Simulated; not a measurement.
# Cr4P4, a composed functional: a self-consistent calculation at fixed positions

Program: an electronic-structure code (development build), plane waves with its own PAW datasets. The cell is a slab in vacuum. It was generated, and needn't be a real material.

## Input

Lengths are in Å, energies in eV and positions fractional. Keys for the starting density, mixing and convergence are left out.

```yaml
crystal:
  lattice:
    - [3.221216, 0.0, 0.0]
    - [0.174853, 6.04667, 0.0]
    - [0.0, 0.0, 21.16676478]
  atoms:
    - { symbol: Cr, position: [0.317648, 0.157409, 0.47026908] }
    - { symbol: Cr, position: [0.762347, 0.882132, 0.46559223] }
    - { symbol: Cr, position: [0.801532, 0.688935, 0.59842706] }
    - { symbol: Cr, position: [0.338698, 0.345971, 0.59600852] }
    - { symbol: P, position: [0.307767, 0.680447, 0.52280855] }
    - { symbol: P, position: [0.832049, 0.369657, 0.42360354] }
    - { symbol: P, position: [0.84277, 0.177211, 0.54655954] }
    - { symbol: P, position: [0.258119, 0.876939, 0.40157294] }
kpoints:
  mp_grid: { grid: [6, 3, 1], shift: [0.5, 0.5, 0.0] }
magnetization:
  spin_polarized: false
scf:
  occupations: { method: fermi_dirac }
  lower_state_search: "off"
hamiltonian:
  pseudopotentials: { kind: paw }
  xc:
    exchange: { pbe: { weight: 1.0, kappa: 1.188, mu: 0.1155 } }
    correlation: pbesol
efield:
  axis: 3
  dipole_correction: true
  amplitude: -0.109
basis:
  ecutwfc: 420
```

## Result

- Free energy: -16339.7162 eV per cell, -2042.4645 eV per atom (its zero depends on the PAW datasets)
- Energy extrapolated to zero smearing: -16339.5438 eV per cell
- Valence electrons: 76
- k-points at the start of the run: 9
- Spin: not polarised

Electrons near each atom are the smooth valence density's integral over a sphere (radii in Å: Cr 1.40, P 1.39). The spheres may overlap, only waves up to 11 Å⁻¹ are summed, and the values aren't ionic charges.

| Atom | Electrons |
|---|---|
| Cr 1 | 14.46 |
| Cr 2 | 14.54 |
| Cr 3 | 13.33 |
| Cr 4 | 13.62 |
| P 5 | 4.86 |
| P 6 | 4.35 |
| P 7 | 5.16 |
| P 8 | 4.96 |

Long-wave Fourier components of the smooth valence density, as the integral over the cell of the density times exp(-iG·r), in electrons:

| h k l | d, Å | Re | Im |
|---|---|---|---|
| 0 0 1 | 21.167 | -67.7 | 7.36 |
| 0 0 2 | 10.583 | 46.4 | -10.5 |
| 0 0 3 | 7.056 | -20.4 | 7.05 |
| 0 1 0 | 6.047 | 4.50 | -0.85 |
| 0 1 1 | 5.814 | -6.21 | -8.82 |
| 0 1 -1 | 5.814 | -5.76 | 11.3 |
| 0 0 4 | 5.292 | -1.30 | 2.13 |
| 0 1 2 | 5.250 | 10.2 | 14.7 |
| 0 1 -2 | 5.250 | 9.26 | -19.0 |
| 0 1 3 | 4.591 | -14.4 | -15.9 |
| 0 1 -3 | 4.591 | -13.2 | 21.5 |
| 0 0 5 | 4.233 | 13.0 | -14.1 |
| 0 1 4 | 3.982 | 16.8 | 13.2 |
| 0 1 -4 | 3.982 | 15.5 | -18.9 |

This state isn't known to be the ground state. Spin polarisation was switched off, and a magnetic state may lie much lower.
